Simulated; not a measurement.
# Bi2O8Sb2, r2SCAN: a self-consistent calculation at fixed positions

Program: an electronic-structure code (development build), plane waves with its own PAW datasets. The cell is a crystal's, with a point defect. It was generated, and needn't be a real material.

## Input

Lengths are in Å, energies in eV and positions fractional. Keys for the starting density, mixing and convergence are left out.

```yaml
crystal:
  lattice:
    - [0.03585, 4.862149, 0.016259]
    - [5.377993, 0.040064, -0.055299]
    - [-1.488347, 2.400079, -5.808544]
  atoms:
    - { symbol: Bi, position: [0.756228, 0.734448, 0.503061] }
    - { symbol: Bi, position: [0.247369, 0.253674, 0.509302] }
    - { symbol: O, position: [0.013723, 0.036793, 0.970688] }
    - { symbol: Sb, position: [0.513794, 0.502985, 0.010133] }
    - { symbol: O, position: [0.996306, 0.974894, 0.665114] }
    - { symbol: O, position: [0.216141, 0.513082, 0.304853] }
    - { symbol: O, position: [0.046205, 0.023049, 0.290377] }
    - { symbol: O, position: [0.843856, 0.472567, 0.692396] }
    - { symbol: Sb, position: [0.364789, 0.158552, 0.872024] }
    - { symbol: O, position: [0.741085, 0.324157, 0.119501] }
    - { symbol: O, position: [0.64095, 0.806455, 0.124849] }
    - { symbol: O, position: [0.262027, 0.651697, 0.910223] }
kpoints:
  mp_grid: { grid: [4, 4, 3], shift: [0.0, 0.5, 0.0] }
magnetization:
  spin_polarized: false
scf:
  occupations: { method: fermi_dirac }
  lower_state_search: "off"
hamiltonian:
  pseudopotentials: { kind: paw }
  xc: r2scan
basis:
  ecutwfc: 500
```

## Result

- Free energy: -42345.3502 eV per cell, -3528.7792 eV per atom (its zero depends on the PAW datasets)
- Energy extrapolated to zero smearing: -42345.2599 eV per cell
- Valence electrons: 108
- k-points at the start of the run: 24
- Spin: not polarised

Electrons near each atom are the smooth valence density's integral over a sphere (radii in Å: Bi 1.40, O 0.95, Sb 1.40). The spheres may overlap, only waves up to 11 Å⁻¹ are summed, and the values aren't ionic charges.

| Atom | Electrons |
|---|---|
| Bi 1 | 12.75 |
| Bi 2 | 12.99 |
| O 3 | 5.56 |
| Sb 4 | 15.04 |
| O 5 | 5.66 |
| O 6 | 5.82 |
| O 7 | 5.50 |
| O 8 | 5.82 |
| Sb 9 | 14.03 |
| O 10 | 5.65 |
| O 11 | 5.67 |
| O 12 | 5.70 |

Long-wave Fourier components of the smooth valence density, as the integral over the cell of the density times exp(-iG·r), in electrons:

| h k l | d, Å | Re | Im |
|---|---|---|---|
| 0 0 1 | 5.832 | 7.06 | 4.69 |
| 0 1 0 | 5.220 | -5.38 | -6.71 |
| 1 0 0 | 4.498 | -2.64 | -5.97 |
| 1 0 1 | 4.476 | -14.7 | -2.51 |
| 0 1 -1 | 4.459 | -9.45 | -7.81 |
| 1 1 0 | 3.599 | -3.18 | -3.17 |
| 1 -1 1 | 3.542 | 5.79 | -2.09 |
| 0 1 1 | 3.494 | 0.91 | 0.48 |
| 1 1 1 | 3.270 | 26.0 | -7.23 |
| 1 -1 0 | 3.244 | 32.3 | -5.32 |
| 1 0 -1 | 3.047 | -20.3 | -2.07 |
| 1 0 2 | 3.026 | 11.5 | -2.52 |
| 0 0 2 | 2.916 | 16.7 | 1.20 |
| 1 1 -1 | 2.890 | 21.1 | 4.46 |

This state isn't known to be the ground state.
